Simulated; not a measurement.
# Cs2H6B6, r2SCAN: a self-consistent calculation at fixed positions

Program: an electronic-structure code (development build), plane waves with its own PAW datasets. The cell is a crystal's, with a point defect. It was generated, and needn't be a real material.

## Input

Lengths are in Å, energies in eV and positions fractional. Keys for the starting density, mixing and convergence are left out.

```yaml
crystal:
  lattice:
    - [0.003652, 4.923509, 4.923805]
    - [4.791978, 0.028362, 4.899096]
    - [4.827274, 4.934095, -0.006934]
  atoms:
    - { symbol: Cs, position: [0.240455, 0.242239, 0.247616] }
    - { symbol: Cs, position: [0.747293, 0.740407, 0.76404] }
    - { symbol: H, position: [0.75412, 0.252236, 0.239799] }
    - { symbol: B, position: [0.242202, 0.756446, 0.245933] }
    - { symbol: H, position: [0.242954, 0.756647, 0.757875] }
    - { symbol: H, position: [0.744135, 0.247793, 0.755196] }
    - { symbol: H, position: [0.243157, 0.238831, 0.761216] }
    - { symbol: H, position: [0.758761, 0.765891, 0.234265] }
    - { symbol: H, position: [0.880608, 0.120123, 0.124941] }
    - { symbol: B, position: [0.138447, 0.872952, 0.114363] }
    - { symbol: B, position: [0.125055, 0.884879, 0.864598] }
    - { symbol: B, position: [0.878561, 0.137942, 0.872351] }
    - { symbol: B, position: [0.129808, 0.12737, 0.868177] }
    - { symbol: B, position: [0.869262, 0.868469, 0.129878] }
kpoints:
  mp_grid: { grid: [3, 3, 3], shift: [0.5, 0.0, 0.0] }
magnetization:
  spin_polarized: true
scf:
  occupations: { method: fermi_dirac, width: 0.0159 }
hamiltonian:
  pseudopotentials: { kind: paw }
  xc: r2scan
total_charge: 1
basis:
  ecutwfc: 500
```

## Result

- Free energy: -12400.2980 eV per cell, -885.7356 eV per atom (its zero depends on the PAW datasets)
- Energy extrapolated to zero smearing: -12400.2980 eV per cell
- Valence electrons: 41
- k-points at the start of the run: 14
- Spin: collinear
- Total spin moment of the cell: about 3.0 μB

Electrons near each atom are the smooth valence density's integral over a sphere (radii in Å: Cs 1.40, H 0.66, B 1.15). The spheres may overlap, only waves up to 11 Å⁻¹ are summed, and the values aren't ionic charges. The spin moments are the program's own, from other spheres that don't overlap.

| Atom | Electrons | Spin moment, μB |
|---|---|---|
| Cs 1 | 6.65 | 0.02 |
| Cs 2 | 6.65 | 0.02 |
| H 3 | 0.53 | 0.23 |
| B 4 | 3.15 | 0.12 |
| H 5 | 0.82 | 0.02 |
| H 6 | 0.75 | 0.00 |
| H 7 | 0.85 | 0.00 |
| H 8 | 0.91 | 0.00 |
| H 9 | 0.60 | -0.03 |
| B 10 | 4.11 | 0.04 |
| B 11 | 3.58 | 0.03 |
| B 12 | 3.26 | 0.04 |
| B 13 | 3.47 | 0.04 |
| B 14 | 3.24 | 0.03 |

Long-wave Fourier components of the smooth valence density, as its integral over the cell times exp(-iG·r), in electrons:

| h k l | d, Å | Re | Im |
|---|---|---|---|
| 0 0 1 | 5.654 | 10.0 | -0.19 |
| 1 1 1 | 5.643 | 8.59 | -0.64 |
| 1 0 0 | 5.637 | 9.43 | -2.95 |
| 0 1 0 | 5.599 | 9.17 | 2.57 |
| 1 1 0 | 4.915 | -0.79 | -1.55 |
| 1 0 1 | 4.915 | -3.63 | -0.14 |
| 0 1 1 | 4.808 | 0.97 | 1.37 |
| 2 1 1 | 3.482 | 7.30 | 0.32 |
| 0 1 -1 | 3.469 | 7.23 | 0.79 |
| 1 1 2 | 3.450 | 8.71 | 1.00 |
| 1 0 -1 | 3.448 | 10.2 | -0.74 |
| 1 2 1 | 3.426 | 10.3 | 1.69 |
| 1 -1 0 | 3.423 | 8.42 | -1.56 |
| 2 1 2 | 2.965 | 1.68 | 1.44 |

A later search on this cell and these settings reached a state 4.9 meV per atom lower, so the state above isn't the ground state.
